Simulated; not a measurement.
# Os2Ti2O6, LDA +U: a self-consistent calculation at fixed positions

Program: an electronic-structure code (development build), plane waves with its own PAW datasets. The cell is a known structure type with other elements put in, at an estimated volume. It was generated, and needn't be a real material.

## Input

Lengths are in Å, energies in eV and positions fractional. Keys for the starting density, mixing and convergence are left out.

```yaml
crystal:
  lattice:
    - [-3.52071435, 0.0, 0.0]
    - [0.0, -2.50707706, 2.51480886]
    - [0.0, 5.01415411, 5.02961773]
  atoms:
    - { symbol: Os, position: [0.0, 0.0, 0.0] }
    - { symbol: Os, position: [0.0, 0.0, 0.5] }
    - { symbol: Ti, position: [0.5, 0.5079, 0.25395] }
    - { symbol: Ti, position: [0.5, 0.5079, 0.75395] }
    - { symbol: O, position: [0.0, 0.4921, 0.24605] }
    - { symbol: O, position: [0.0, 0.4921, 0.74605] }
    - { symbol: O, position: [0.5, 0.99371, 0.251255] }
    - { symbol: O, position: [0.5, 0.99371, 0.751255] }
    - { symbol: O, position: [0.5, 0.50251, 0.496855] }
    - { symbol: O, position: [0.5, 0.50251, 0.996855] }
kpoints:
  mp_grid: { grid: [5, 5, 3], shift: [0.5, 0.5, 0.0] }
magnetization:
  spin_polarized: false
scf:
  occupations: { method: fermi_dirac }
hamiltonian:
  pseudopotentials: { kind: paw }
  xc: lda
  hubbard:
    projectors: all-electron-ortho-atomic
    sites:
      - { species: Os, l: d, u_eff: 1.79 }
      - { species: Ti, l: d, u_eff: 4.43 }
basis:
  ecutwfc: 420
```

## Result

- Free energy: -30446.5701 eV per cell, -3044.6570 eV per atom (its zero depends on the PAW datasets)
- Energy extrapolated to zero smearing: -30446.4554 eV per cell
- Valence electrons: 92
- k-points at the start of the run: 24
- Spin: not polarised

Electrons near each atom are the smooth valence density's integral over a sphere (radii in Å: Os 1.40, Ti 1.40, O 0.95). The spheres may overlap, only waves up to 11 Å⁻¹ are summed, and the values aren't ionic charges.

| Atom | Electrons |
|---|---|
| Os 1 | 14.47 |
| Os 2 | 14.47 |
| Ti 3 | 14.57 |
| Ti 4 | 14.57 |
| O 5 | 5.89 |
| O 6 | 5.89 |
| O 7 | 5.88 |
| O 8 | 5.88 |
| O 9 | 5.88 |
| O 10 | 5.88 |

Eigenvalues of the Hubbard occupation matrices (for one spin):

- Os 1 5d: 0.54 0.56 0.57 0.85 0.87
- Os 2 5d: 0.54 0.56 0.57 0.85 0.87
- Ti 3 3d: 0.20 0.20 0.20 0.32 0.32
- Ti 4 3d: 0.20 0.20 0.20 0.32 0.32

Long-wave Fourier components of the smooth valence density, as its integral over the cell times exp(-iG·r), in electrons:

| h k l | d, Å | Re | Im |
|---|---|---|---|
| 0 0 2 | 3.551 | -4.90 | 0.88 |
| 0 1 0 | 3.551 | -4.90 | 0.88 |
| 1 0 0 | 3.521 | -4.92 | 0.00 |
| 0 1 2 | 2.515 | 19.4 | -0.85 |
| 0 1 -2 | 2.507 | 19.4 | 0.00 |
| 1 0 2 | 2.500 | 19.3 | -1.43 |
| 1 0 -2 | 2.500 | 19.3 | 1.43 |
| 1 1 0 | 2.500 | 19.3 | -1.43 |
| 1 -1 0 | 2.500 | 19.3 | 1.43 |
| 1 1 2 | 2.046 | 19.7 | 1.91 |
| 1 -1 -2 | 2.046 | 19.7 | -1.91 |
| 1 1 -2 | 2.042 | 19.6 | 0.00 |
| 1 -1 2 | 2.042 | 19.6 | 0.00 |
| 0 0 4 | 1.776 | 31.7 | -0.03 |

This state isn't known to be the ground state.
